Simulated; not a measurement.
# Ca2Al2F8S4, PBE: a self-consistent calculation at fixed positions

Program: an electronic-structure code (development build), plane waves with its own PAW datasets. The cell is a known structure type with other elements put in, at an estimated volume. It was generated, and needn't be a real material.

## Input

Lengths are in Å, energies in eV and positions fractional. Keys for the starting density, mixing and convergence are left out.

```yaml
crystal:
  lattice:
    - [5.405799, 0.0, 0.0]
    - [-2.557326, 6.99959, 0.0]
    - [-0.646934, -1.804278, 7.391478]
  atoms:
    - { symbol: Ca, position: [0.3562, 0.3876, 0.2225] }
    - { symbol: Ca, position: [0.6438, 0.6124, 0.7775] }
    - { symbol: Al, position: [0.9945, 0.8281, 0.3384] }
    - { symbol: Al, position: [0.0055, 0.1719, 0.6616] }
    - { symbol: F, position: [0.2315, 0.6851, 0.2942] }
    - { symbol: F, position: [0.7685, 0.3149, 0.7058] }
    - { symbol: F, position: [0.1998, 0.0205, 0.208] }
    - { symbol: F, position: [0.8002, 0.9795, 0.792] }
    - { symbol: F, position: [0.7342, 0.6746, 0.1146] }
    - { symbol: F, position: [0.2658, 0.3254, 0.8854] }
    - { symbol: F, position: [0.2343, 0.3701, 0.5394] }
    - { symbol: F, position: [0.7657, 0.6299, 0.4606] }
    - { symbol: S, position: [0.7835, 0.2524, 0.1499] }
    - { symbol: S, position: [0.2165, 0.7476, 0.8501] }
    - { symbol: S, position: [0.2202, 0.9948, 0.5884] }
    - { symbol: S, position: [0.7798, 0.0052, 0.4116] }
kpoints:
  mp_grid: { grid: [4, 3, 3], shift: [0.0, 0.0, 0.0] }
magnetization:
  spin_polarized: false
scf:
  occupations: { method: methfessel_paxton, width: 0.0631 }
  lower_state_search: "off"
hamiltonian:
  pseudopotentials: { kind: paw }
  xc: pbe
basis:
  ecutwfc: 420
```

## Result

- Free energy: -14793.8332 eV per cell, -924.6146 eV per atom (its zero depends on the PAW datasets)
- Energy extrapolated to zero smearing: -14793.8324 eV per cell
- Valence electrons: 106
- k-points at the start of the run: 19
- Spin: not polarised

Electrons near each atom are the smooth valence density's integral over a sphere (radii in Å: Ca 1.40, Al 1.40, F 0.96, S 1.32). The spheres may overlap, only waves up to 11 Å⁻¹ are summed, and the values aren't ionic charges.

| Atom | Electrons |
|---|---|
| Ca 1 | 8.29 |
| Ca 2 | 8.29 |
| Al 3 | 3.26 |
| Al 4 | 3.26 |
| F 5 | 6.69 |
| F 6 | 6.69 |
| F 7 | 6.66 |
| F 8 | 6.66 |
| F 9 | 6.70 |
| F 10 | 6.70 |
| F 11 | 6.69 |
| F 12 | 6.69 |
| S 13 | 4.84 |
| S 14 | 4.84 |
| S 15 | 5.35 |
| S 16 | 5.35 |

Long-wave Fourier components of the smooth valence density, as its integral over the cell times exp(-iG·r), in electrons:

| h k l | d, Å | Re | Im |
|---|---|---|---|
| 0 0 1 | 7.391 | -5.12 | 0.00 |
| 0 1 0 | 6.800 | -8.31 | 0.00 |
| 0 1 -1 | 5.726 | -6.63 | 0.00 |
| 1 0 0 | 5.009 | 2.68 | 0.00 |
| 1 -1 0 | 5.007 | 23.0 | 0.00 |
| 1 0 -1 | 4.503 | 8.08 | 0.00 |
| 0 1 1 | 4.501 | 4.54 | 0.00 |
| 1 -1 1 | 4.167 | -4.65 | 0.00 |
| 1 -1 -1 | 4.124 | 8.28 | 0.00 |
| 1 0 1 | 3.863 | -17.2 | 0.00 |
| 0 0 2 | 3.696 | -20.3 | 0.00 |
| 0 1 -2 | 3.628 | 8.31 | 0.00 |
| 1 1 0 | 3.470 | 0.90 | 0.00 |
| 1 1 -1 | 3.469 | -2.62 | 0.00 |

This state isn't known to be the ground state.
